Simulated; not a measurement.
# Mg3N2B, BLYP: a self-consistent calculation at fixed positions

Program: an electronic-structure code (development build), plane waves with its own PAW datasets. The cell is a crystal's, with a point defect. It was generated, and needn't be a real material.

## Input

Lengths are in Å, energies in eV and positions fractional. Keys for the starting density, mixing and convergence are left out.

```yaml
crystal:
  lattice:
    - [3.052409, -0.022375, -0.012849]
    - [-0.022667, 3.074588, -0.020818]
    - [-0.031986, -0.051157, 7.63517]
  atoms:
    - { symbol: Mg, position: [0.034105, 0.980532, 0.994748] }
    - { symbol: Mg, position: [0.489148, 0.493452, 0.257915] }
    - { symbol: Mg, position: [0.506819, 0.499052, 0.739065] }
    - { symbol: "N", position: [0.531604, 0.47237, 0.995199] }
    - { symbol: "N", position: [0.011247, 0.987402, 0.67505] }
    - { symbol: B, position: [0.014917, 0.986937, 0.499268] }
kpoints:
  mp_grid: { grid: [6, 6, 3], shift: [0.0, 0.0, 0.0] }
magnetization:
  spin_polarized: false
scf:
  occupations: { method: fermi_dirac }
  lower_state_search: "off"
hamiltonian:
  pseudopotentials: { kind: paw }
  xc: blyp
total_charge: -1
basis:
  ecutwfc: 420
```

## Result

- Free energy: -6700.6992 eV per cell, -1116.7832 eV per atom (its zero depends on the PAW datasets)
- Energy extrapolated to zero smearing: -6700.6722 eV per cell
- Valence electrons: 44
- k-points at the start of the run: 56
- Spin: not polarised

Electrons near each atom are the smooth valence density's integral over a sphere (radii in Å: Mg 1.40, N 1.02, B 1.15). The spheres may overlap, only waves up to 11 Å⁻¹ are summed, and the values aren't ionic charges.

| Atom | Electrons |
|---|---|
| Mg 1 | 9.59 |
| Mg 2 | 9.34 |
| Mg 3 | 9.70 |
| N 4 | 5.08 |
| N 5 | 5.30 |
| B 6 | 3.47 |

Long-wave Fourier components of the smooth valence density, as its integral over the cell times exp(-iG·r), in electrons:

| h k l | d, Å | Re | Im |
|---|---|---|---|
| 0 0 1 | 7.634 | 8.13 | 4.61 |
| 0 0 2 | 3.817 | -4.11 | -2.57 |
| 0 1 0 | 3.074 | -5.83 | 0.31 |
| 1 0 0 | 3.052 | -5.90 | -1.38 |
| 0 1 -1 | 2.865 | 1.95 | -3.08 |
| 1 0 -1 | 2.842 | 1.93 | -3.64 |
| 0 1 1 | 2.838 | 1.01 | 3.11 |
| 1 0 1 | 2.826 | 0.88 | 2.50 |
| 0 0 3 | 2.545 | 14.1 | 0.21 |
| 0 1 -2 | 2.410 | 15.2 | 2.28 |
| 1 0 -2 | 2.394 | 15.2 | 1.16 |
| 0 1 2 | 2.378 | 15.5 | -1.21 |
| 1 0 2 | 2.374 | 15.1 | -2.32 |
| 1 -1 0 | 2.182 | 23.2 | -3.53 |

This state isn't known to be the ground state.
